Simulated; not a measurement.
# Pd3Er3Mg3, a composed functional: a self-consistent calculation at fixed positions

Program: an electronic-structure code (development build), plane waves with its own PAW datasets. The cell is a known structure type with other elements put in, at an estimated volume. It was generated, and needn't be a real material.

## Input

Lengths are in Å, energies in eV and positions fractional. Keys for the starting density, mixing and convergence are left out.

```yaml
crystal:
  lattice:
    - [7.287796, 0.0, 0.0]
    - [-3.643898, 6.31142, 0.0]
    - [0.0, 0.0, 3.926141]
  atoms:
    - { symbol: Pd, position: [0.3333, 0.6667, 0.5] }
    - { symbol: Pd, position: [0.6667, 0.3333, 0.5] }
    - { symbol: Er, position: [0.41365, 0.0, 0.0] }
    - { symbol: Er, position: [0.58635, 0.58635, 0.0] }
    - { symbol: Er, position: [0.0, 0.41365, 0.0] }
    - { symbol: Pd, position: [0.0, 0.0, 0.0] }
    - { symbol: Mg, position: [0.7574, 0.0, 0.5] }
    - { symbol: Mg, position: [0.2426, 0.2426, 0.5] }
    - { symbol: Mg, position: [0.0, 0.7574, 0.5] }
kpoints:
  mp_grid: { grid: [3, 3, 5], shift: [0.0, 0.0, 0.5] }
magnetization:
  spin_polarized: false
scf:
  occupations: { method: fermi_dirac, width: 0.0177 }
  lower_state_search: standard
hamiltonian:
  pseudopotentials: { kind: paw }
  xc: { exchange: r2scan, correlation: pbesol }
basis:
  ecutwfc: 500
```

## Result

- Free energy: -63095.0300 eV per cell, -7010.5589 eV per atom (its zero depends on the PAW datasets)
- Energy extrapolated to zero smearing: -63094.9740 eV per cell
- Valence electrons: 150
- k-points at the start of the run: 23 (the crystal's symmetry wasn't imposed)
- Spin: not polarised

Electrons near each atom are the smooth valence density's integral over a sphere (radii in Å: Pd 1.40, Er 1.40, Mg 1.40). The spheres may overlap, only waves up to 11 Å⁻¹ are summed, and the values aren't ionic charges.

| Atom | Electrons |
|---|---|
| Pd 1 | 17.45 |
| Pd 2 | 17.45 |
| Er 3 | 20.04 |
| Er 4 | 20.04 |
| Er 5 | 20.04 |
| Pd 6 | 17.52 |
| Mg 7 | 9.16 |
| Mg 8 | 9.16 |
| Mg 9 | 9.16 |

Long-wave Fourier components of the smooth valence density, as its integral over the cell times exp(-iG·r), in electrons:

| h k l | d, Å | Re | Im |
|---|---|---|---|
| 0 1 0 | 6.311 | -4.08 | 0.00 |
| 1 0 0 | 6.311 | -4.08 | 0.00 |
| 1 -1 0 | 6.311 | -4.09 | 0.00 |
| 0 0 1 | 3.926 | 12.7 | 0.00 |
| 1 1 0 | 3.644 | 12.9 | -16.4 |
| 1 -2 0 | 3.644 | 12.9 | -16.4 |
| 2 -1 0 | 3.644 | 12.9 | 16.4 |
| 0 1 1 | 3.334 | 6.18 | 0.00 |
| 0 1 -1 | 3.334 | 6.19 | 0.00 |
| 1 0 1 | 3.334 | 6.19 | 0.00 |
| 1 0 -1 | 3.334 | 6.18 | 0.00 |
| 1 -1 1 | 3.334 | 6.20 | 0.00 |
| 1 -1 -1 | 3.334 | 6.20 | 0.00 |
| 0 2 0 | 3.156 | 21.8 | 0.00 |

This state isn't known to be the ground state.
